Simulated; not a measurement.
# Rh2YSi2, r2SCAN: a self-consistent calculation at fixed positions

Program: an electronic-structure code (development build), plane waves with its own PAW datasets. The cell matches entry 1539353 of the Crystallography Open Database, at 0.974 times its volume per atom.

## Input

Lengths are in Å, energies in eV and positions fractional. Keys for the starting density, mixing and convergence are left out.

```yaml
crystal:
  lattice:
    - [0.0, 3.987644, 0.0]
    - [3.987644, 0.0, 0.0]
    - [1.993822, 1.993822, -4.906497]
  atoms:
    - { symbol: Rh, position: [0.75, 0.25, 0.5] }
    - { symbol: Rh, position: [0.25, 0.75, 0.5] }
    - { symbol: "Y", position: [0.0, 0.0, 0.0] }
    - { symbol: Si, position: [0.375, 0.375, 0.25] }
    - { symbol: Si, position: [0.625, 0.625, 0.75] }
kpoints:
  mp_grid: { grid: [5, 5, 4], shift: [0.5, 0.5, 0.0] }
magnetization:
  spin_polarized: false
scf:
  occupations: { method: methfessel_paxton, width: 0.2143 }
  lower_state_search: "off"
hamiltonian:
  pseudopotentials: { kind: paw }
  xc: r2scan
basis:
  ecutwfc: 500
```

## Result

- Free energy: -17974.2814 eV per cell, -3594.8563 eV per atom (its zero depends on the PAW datasets)
- Energy extrapolated to zero smearing: -17974.2793 eV per cell
- Valence electrons: 53
- k-points at the start of the run: 33
- Spin: not polarised

Electrons near each atom are the smooth valence density's integral over a sphere (radii in Å: Rh 1.40, Y 1.40, Si 1.40). The spheres may overlap, only waves up to 11 Å⁻¹ are summed, and the values aren't ionic charges.

| Atom | Electrons |
|---|---|
| Rh 1 | 16.77 |
| Rh 2 | 16.77 |
| Y 3 | 8.89 |
| Si 4 | 4.09 |
| Si 5 | 4.09 |

Long-wave Fourier components of the smooth valence density, as its integral over the cell times exp(-iG·r), in electrons:

| h k l | d, Å | Re | Im |
|---|---|---|---|
| 0 0 1 | 4.907 | -20.4 | 0.00 |
| 0 1 0 | 3.694 | 4.00 | 0.00 |
| 0 1 1 | 3.694 | 4.00 | 0.00 |
| 1 0 0 | 3.694 | 4.00 | 0.00 |
| 1 0 1 | 3.694 | 4.00 | 0.00 |
| 1 1 1 | 2.820 | -13.8 | 0.00 |
| 1 -1 0 | 2.820 | -13.8 | 0.00 |
| 0 1 2 | 2.529 | 5.01 | 0.00 |
| 0 1 -1 | 2.529 | 5.01 | 0.00 |
| 1 0 2 | 2.529 | 5.01 | 0.00 |
| 1 0 -1 | 2.529 | 5.01 | 0.00 |
| 0 0 2 | 2.453 | 20.4 | 0.00 |
| 1 1 0 | 2.445 | 21.4 | 0.00 |
| 1 1 2 | 2.445 | 21.4 | 0.00 |

This state isn't known to be the ground state.
